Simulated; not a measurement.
# Br6Ir2Ca2, PBE with spin-orbit coupling: a self-consistent calculation at fixed positions

Program: an electronic-structure code (development build), plane waves with its own PAW datasets. The cell is a known structure type with other elements put in, at an estimated volume. It was generated, and needn't be a real material.

## Input

Lengths are in Å, energies in eV and positions fractional. Keys for the starting density, mixing and convergence are left out.

```yaml
crystal:
  lattice:
    - [4.026222, 0.0, 0.0]
    - [2.013111, -6.308175, 0.0]
    - [0.0, 0.0, -9.336482]
  atoms:
    - { symbol: Br, position: [0.6296, 0.7408, 0.9447] }
    - { symbol: Br, position: [0.3704, 0.2592, 0.4447] }
    - { symbol: Br, position: [0.3704, 0.2592, 0.0553] }
    - { symbol: Br, position: [0.6296, 0.7408, 0.5553] }
    - { symbol: Br, position: [0.9331, 0.1338, 0.75] }
    - { symbol: Br, position: [0.0669, 0.8662, 0.25] }
    - { symbol: Ir, position: [0.0, 0.0, 0.0] }
    - { symbol: Ir, position: [0.0, 0.0, 0.5] }
    - { symbol: Ca, position: [0.2498, 0.5004, 0.75] }
    - { symbol: Ca, position: [0.7502, 0.4996, 0.25] }
kpoints:
  mp_grid: { grid: [5, 3, 2], shift: [0.0, 0.0, 0.5] }
magnetization:
  noncollinear: true
  spin_orbit: true
scf:
  occupations: { method: fermi_dirac }
hamiltonian:
  pseudopotentials: { kind: paw_fr }
  xc: pbe
basis:
  ecutwfc: 420
```

## Result

- Free energy: -44274.7950 eV per cell, -4427.4795 eV per atom (its zero depends on the PAW datasets)
- Energy extrapolated to zero smearing: -44274.6636 eV per cell
- Valence electrons: 96
- k-points at the start of the run: 8
- Spin: spinor wavefunctions, with every site's spin moment under 0.01 μB

Electrons near each atom are the smooth valence density's integral over a sphere (radii in Å: Br 1.40, Ir 1.40, Ca 1.40). The spheres may overlap, only waves up to 11 Å⁻¹ are summed, and the values aren't ionic charges.

| Atom | Electrons |
|---|---|
| Br 1 | 6.17 |
| Br 2 | 6.17 |
| Br 3 | 6.17 |
| Br 4 | 6.17 |
| Br 5 | 6.29 |
| Br 6 | 6.29 |
| Ir 7 | 15.95 |
| Ir 8 | 15.95 |
| Ca 9 | 8.33 |
| Ca 10 | 8.33 |

Long-wave Fourier components of the smooth valence density, as its integral over the cell times exp(-iG·r), in electrons:

| h k l | d, Å | Re | Im |
|---|---|---|---|
| 0 1 0 | 6.308 | 19.5 | 0.00 |
| 0 1 1 | 5.227 | 0.67 | 0.00 |
| 0 1 -1 | 5.227 | -0.67 | 0.00 |
| 0 0 2 | 4.668 | 17.5 | 0.00 |
| 1 0 0 | 3.836 | 20.5 | 0.00 |
| 1 1 0 | 3.836 | 20.5 | 0.00 |
| 0 1 2 | 3.752 | 30.9 | 0.00 |
| 0 1 -2 | 3.752 | 30.9 | 0.00 |
| 1 0 1 | 3.548 | 5.86 | 0.00 |
| 1 0 -1 | 3.548 | -5.86 | 0.00 |
| 1 1 1 | 3.548 | -5.86 | 0.00 |
| 1 1 -1 | 3.548 | 5.86 | 0.00 |
| 0 2 0 | 3.154 | 19.4 | 0.00 |
| 0 2 1 | 2.988 | 6.10 | 0.00 |

A later search on this cell and these settings reached a state 2.3 meV per atom lower, so the state above isn't the ground state.
